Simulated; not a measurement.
# SiBF2, r2SCAN: a self-consistent calculation at fixed positions

Program: an electronic-structure code (development build), plane waves with its own PAW datasets. The system is an isolated atom, molecule or cluster in a periodic box.

## Input

Lengths are in Å, energies in eV and positions fractional. Keys for the starting density, mixing and convergence are left out.

```yaml
crystal:
  lattice:
    - [11.25127, 0.0, 0.0]
    - [0.0, 13.059772, 0.0]
    - [0.0, 0.0, 10.637974]
  atoms:
    - { symbol: Si, position: [0.577848106, 0.526247269, 0.546109082], spin: 1.0 }
    - { symbol: B, position: [0.492389718, 0.428509475, 0.47319236], spin: 0.0 }
    - { symbol: F, position: [0.521848283, 0.643046297, 0.578797449], spin: 0.0 }
    - { symbol: F, position: [0.422151894, 0.356953703, 0.421202551], spin: 0.0 }
kpoints:
  mp_grid: { grid: [1, 1, 1], shift: [0.0, 0.0, 0.0] }
magnetization:
  spin_polarized: true
scf:
  occupations: { method: gaussian, width: 0.0626 }
hamiltonian:
  pseudopotentials: { kind: paw }
  xc: r2scan
basis:
  ecutwfc: 500
```

## Result

- Free energy: -2411.5329 eV per cell, -602.8832 eV per atom (its zero depends on the PAW datasets)
- Energy extrapolated to zero smearing: -2411.5329 eV per cell
- Valence electrons: 21
- k-points at the start of the run: 1
- Spin: collinear
- Total spin moment of the cell: about 1.0 μB

Electrons near each atom are the smooth valence density's integral over a sphere (radii in Å: Si 1.40, B 1.15, F 0.96). The spheres may overlap, only waves up to 11 Å⁻¹ are summed, and the values aren't ionic charges. The spin moments are the program's own, from other spheres that don't overlap.

| Atom | Electrons | Spin moment, μB |
|---|---|---|
| Si 1 | 4.08 | 0.08 |
| B 2 | 3.72 | 0.05 |
| F 3 | 6.74 | 0.05 |
| F 4 | 6.80 | 0.02 |

Long-wave Fourier components of the smooth valence density, as its integral over the cell times exp(-iG·r), in electrons:

| h k l | d, Å | Re | Im |
|---|---|---|---|
| 0 1 0 | 13.060 | -14.8 | -0.50 |
| 1 0 0 | 11.251 | -18.8 | -0.69 |
| 0 0 1 | 10.638 | -18.2 | 0.65 |
| 1 1 0 | 8.524 | 9.59 | -0.13 |
| 1 -1 0 | 8.524 | 16.7 | -0.06 |
| 0 1 1 | 8.248 | 7.45 | -0.10 |
| 0 1 -1 | 8.248 | 18.3 | 1.09 |
| 1 0 1 | 7.730 | 13.9 | -0.18 |
| 1 0 -1 | 7.730 | 18.8 | 1.40 |
| 1 1 1 | 6.652 | -1.78 | 1.45 |
| 1 1 -1 | 6.652 | -15.0 | -1.36 |
| 1 -1 1 | 6.652 | -17.8 | -0.06 |
| 1 -1 -1 | 6.652 | -11.2 | 0.27 |
| 0 2 0 | 6.530 | 1.33 | 0.86 |

This state isn't known to be the ground state.
